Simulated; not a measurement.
# Er2S2, PBE: a self-consistent calculation at fixed positions

Program: an electronic-structure code (development build), plane waves with its own PAW datasets. The cell is strained, with displaced atoms. It was generated, and needn't be a real material.

## Input

Lengths are in Å, energies in eV and positions fractional. Keys for the starting density, mixing and convergence are left out.

```yaml
crystal:
  lattice:
    - [-2.623402, 0.014115, 2.692159]
    - [2.701228, 0.019369, 2.769985]
    - [0.005254, 5.480209, 0.033485]
  atoms:
    - { symbol: Er, position: [0.981088, 0.979948, 0.009942] }
    - { symbol: Er, position: [0.509846, 0.4878, 0.525619] }
    - { symbol: S, position: [0.996362, 0.01648, 0.492233] }
    - { symbol: S, position: [0.498942, 0.497695, 0.987792] }
kpoints:
  mp_grid: { grid: [5, 5, 4], shift: [0.5, 0.5, 0.5] }
magnetization:
  spin_polarized: false
scf:
  occupations: { method: fermi_dirac }
  lower_state_search: "off"
hamiltonian:
  pseudopotentials: { kind: paw }
  xc: pbe
basis:
  ecutwfc: 420
```

## Result

- Free energy: -25984.6470 eV per cell, -6496.1618 eV per atom (its zero depends on the PAW datasets)
- Energy extrapolated to zero smearing: -25984.1384 eV per cell
- Valence electrons: 56
- k-points at the start of the run: 50
- Spin: not polarised

Electrons near each atom are the smooth valence density's integral over a sphere (radii in Å: Er 1.40, S 1.32). The spheres may overlap, only waves up to 11 Å⁻¹ are summed, and the values aren't ionic charges.

| Atom | Electrons |
|---|---|
| Er 1 | 20.18 |
| Er 2 | 20.21 |
| S 3 | 5.57 |
| S 4 | 5.59 |

Long-wave Fourier components of the smooth valence density, as its integral over the cell times exp(-iG·r), in electrons:

| h k l | d, Å | Re | Im |
|---|---|---|---|
| 0 0 1 | 5.480 | 0.20 | 2.00 |
| 0 1 0 | 3.868 | -0.11 | 0.37 |
| 1 0 0 | 3.758 | -0.09 | 3.06 |
| 0 1 1 | 3.175 | 24.3 | -0.42 |
| 0 1 -1 | 3.145 | 23.6 | 7.01 |
| 1 0 1 | 3.110 | 23.8 | -2.92 |
| 1 0 -1 | 3.089 | 23.8 | 4.44 |
| 0 0 2 | 2.740 | 31.1 | -5.46 |
| 1 1 0 | 2.730 | 31.4 | 3.37 |
| 1 -1 0 | 2.662 | 30.9 | -1.69 |
| 1 1 1 | 2.456 | -0.08 | 4.34 |
| 1 1 -1 | 2.432 | -0.38 | 1.70 |
| 1 -1 -1 | 2.396 | -0.01 | 0.12 |
| 1 -1 1 | 2.393 | 0.55 | 2.60 |

This state isn't known to be the ground state.
